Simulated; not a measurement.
# O4Cl2Cd2Bi2, revPBE: a self-consistent calculation at fixed positions

Program: an electronic-structure code (development build), plane waves with its own PAW datasets. The cell is a slab in vacuum. It was generated, and needn't be a real material.

## Input

Lengths are in Å, energies in eV and positions fractional. Keys for the starting density, mixing and convergence are left out.

```yaml
crystal:
  lattice:
    - [4.024682, 0.0, 0.0]
    - [0.183975, 5.902071, 0.0]
    - [0.0, 0.0, 22.84005184]
  atoms:
    - { symbol: O, position: [0.256479, 0.310035, 0.61356631] }
    - { symbol: O, position: [0.750821, 0.446197, 0.38519602] }
    - { symbol: O, position: [0.258457, 0.457037, 0.47033895] }
    - { symbol: O, position: [0.747071, 0.30373, 0.52939229] }
    - { symbol: Cl, position: [0.763938, 0.840444, 0.60080865] }
    - { symbol: Cl, position: [0.251171, 0.926843, 0.40258454] }
    - { symbol: Cd, position: [0.762057, 0.457878, 0.62784673] }
    - { symbol: Cd, position: [0.251, 0.308654, 0.37215327] }
    - { symbol: Bi, position: [0.255759, 0.164914, 0.52774162] }
    - { symbol: Bi, position: [0.759539, 0.595609, 0.47083905] }
kpoints:
  mp_grid: { grid: [5, 3, 1], shift: [0.5, 0.5, 0.0] }
magnetization:
  spin_polarized: false
scf:
  occupations: { method: cold, width: 0.2352 }
  lower_state_search: "off"
hamiltonian:
  pseudopotentials: { kind: paw }
  xc: revpbe
efield:
  axis: 3
  dipole_correction: true
basis:
  ecutwfc: 420
```

## Result

- Free energy: -45775.0223 eV per cell, -4577.5022 eV per atom (its zero depends on the PAW datasets)
- Energy extrapolated to zero smearing: -45775.0223 eV per cell
- Valence electrons: 108
- k-points at the start of the run: 8
- Spin: not polarised

Electrons near each atom are the smooth valence density's integral over a sphere (radii in Å: O 0.95, Cl 1.28, Cd 1.40, Bi 1.40). The spheres may overlap, only waves up to 11 Å⁻¹ are summed, and the values aren't ionic charges.

| Atom | Electrons |
|---|---|
| O 1 | 5.61 |
| O 2 | 5.62 |
| O 3 | 5.77 |
| O 4 | 5.76 |
| Cl 5 | 6.27 |
| Cl 6 | 6.28 |
| Cd 7 | 18.72 |
| Cd 8 | 18.74 |
| Bi 9 | 12.90 |
| Bi 10 | 12.89 |

Long-wave Fourier components of the smooth valence density, as its integral over the cell times exp(-iG·r), in electrons:

| h k l | d, Å | Re | Im |
|---|---|---|---|
| 0 0 1 | 22.840 | -88.7 | -0.05 |
| 0 0 2 | 11.420 | 42.1 | 0.17 |
| 0 0 3 | 7.613 | 5.25 | -0.36 |
| 0 1 0 | 5.902 | -33.3 | -30.9 |
| 0 1 1 | 5.714 | 21.8 | 20.9 |
| 0 1 -1 | 5.714 | 29.5 | 26.9 |
| 0 0 4 | 5.710 | -28.9 | 0.57 |
| 0 1 2 | 5.243 | -4.40 | -5.27 |
| 0 1 -2 | 5.243 | -10.9 | -9.79 |
| 0 1 3 | 4.665 | -6.08 | -4.65 |
| 0 1 -3 | 4.665 | -12.4 | -11.1 |
| 0 0 5 | 4.568 | 21.5 | -0.70 |
| 0 1 4 | 4.104 | 2.40 | 1.95 |
| 0 1 -4 | 4.104 | 27.2 | 24.2 |

This state isn't known to be the ground state.
